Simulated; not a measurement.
# Ba3Zn2Te4, PBEsol: a self-consistent calculation at fixed positions

Program: an electronic-structure code (development build), plane waves with its own PAW datasets. The cell is a known structure type with other elements put in, at an estimated volume. It was generated, and needn't be a real material.

## Input

Lengths are in Å, energies in eV and positions fractional. Keys for the starting density, mixing and convergence are left out.

```yaml
crystal:
  lattice:
    - [0.0, 4.84771, 0.0]
    - [8.881293, -2.423855, 0.0]
    - [2.893139, 0.0, -7.084479]
  atoms:
    - { symbol: Ba, position: [0.14194, 0.28388, 0.40969] }
    - { symbol: Ba, position: [0.85806, 0.71612, 0.59031] }
    - { symbol: Ba, position: [0.0, 0.0, 0.0] }
    - { symbol: Zn, position: [0.33167, 0.66334, 0.97174] }
    - { symbol: Zn, position: [0.66833, 0.33666, 0.02826] }
    - { symbol: Te, position: [0.20771, 0.41542, 0.80346] }
    - { symbol: Te, position: [0.79229, 0.58458, 0.19654] }
    - { symbol: Te, position: [0.49775, 0.9955, 0.68486] }
    - { symbol: Te, position: [0.50225, 0.0045, 0.31514] }
kpoints:
  mp_grid: { grid: [4, 3, 3], shift: [0.0, 0.0, 0.5] }
magnetization:
  spin_polarized: false
scf:
  occupations: { method: fermi_dirac }
  lower_state_search: "off"
hamiltonian:
  pseudopotentials: { kind: paw }
  xc: pbesol
basis:
  ecutwfc: 420
```

## Result

- Free energy: -51763.5282 eV per cell, -5751.5031 eV per atom (its zero depends on the PAW datasets)
- Energy extrapolated to zero smearing: -51763.4399 eV per cell
- Valence electrons: 118
- k-points at the start of the run: 19
- Spin: not polarised

Electrons near each atom are the smooth valence density's integral over a sphere (radii in Å: Ba 1.40, Zn 1.40, Te 1.40). The spheres may overlap, only waves up to 11 Å⁻¹ are summed, and the values aren't ionic charges.

| Atom | Electrons |
|---|---|
| Ba 1 | 7.35 |
| Ba 2 | 7.35 |
| Ba 3 | 7.38 |
| Zn 4 | 11.06 |
| Zn 5 | 11.06 |
| Te 6 | 14.12 |
| Te 7 | 14.12 |
| Te 8 | 14.18 |
| Te 9 | 14.18 |

Long-wave Fourier components of the smooth valence density, as its integral over the cell times exp(-iG·r), in electrons:

| h k l | d, Å | Re | Im |
|---|---|---|---|
| 0 1 0 | 8.222 | -2.76 | 0.00 |
| 0 0 1 | 7.085 | 14.6 | 0.00 |
| 0 1 1 | 6.783 | -18.6 | 0.00 |
| 1 0 0 | 4.650 | -15.0 | 0.00 |
| 1 -1 0 | 4.650 | -15.0 | 0.00 |
| 0 1 -1 | 4.579 | -21.2 | 0.00 |
| 0 2 1 | 4.338 | -16.2 | 0.00 |
| 0 2 0 | 4.111 | 21.7 | 0.00 |
| 1 0 1 | 4.093 | 22.0 | 0.00 |
| 1 -1 -1 | 4.093 | 22.0 | 0.00 |
| 0 1 2 | 3.820 | 5.34 | 0.00 |
| 1 0 -1 | 3.710 | -18.1 | 0.00 |
| 1 -1 1 | 3.710 | -18.1 | 0.00 |
| 1 1 0 | 3.631 | -22.5 | 0.00 |

This state isn't known to be the ground state.
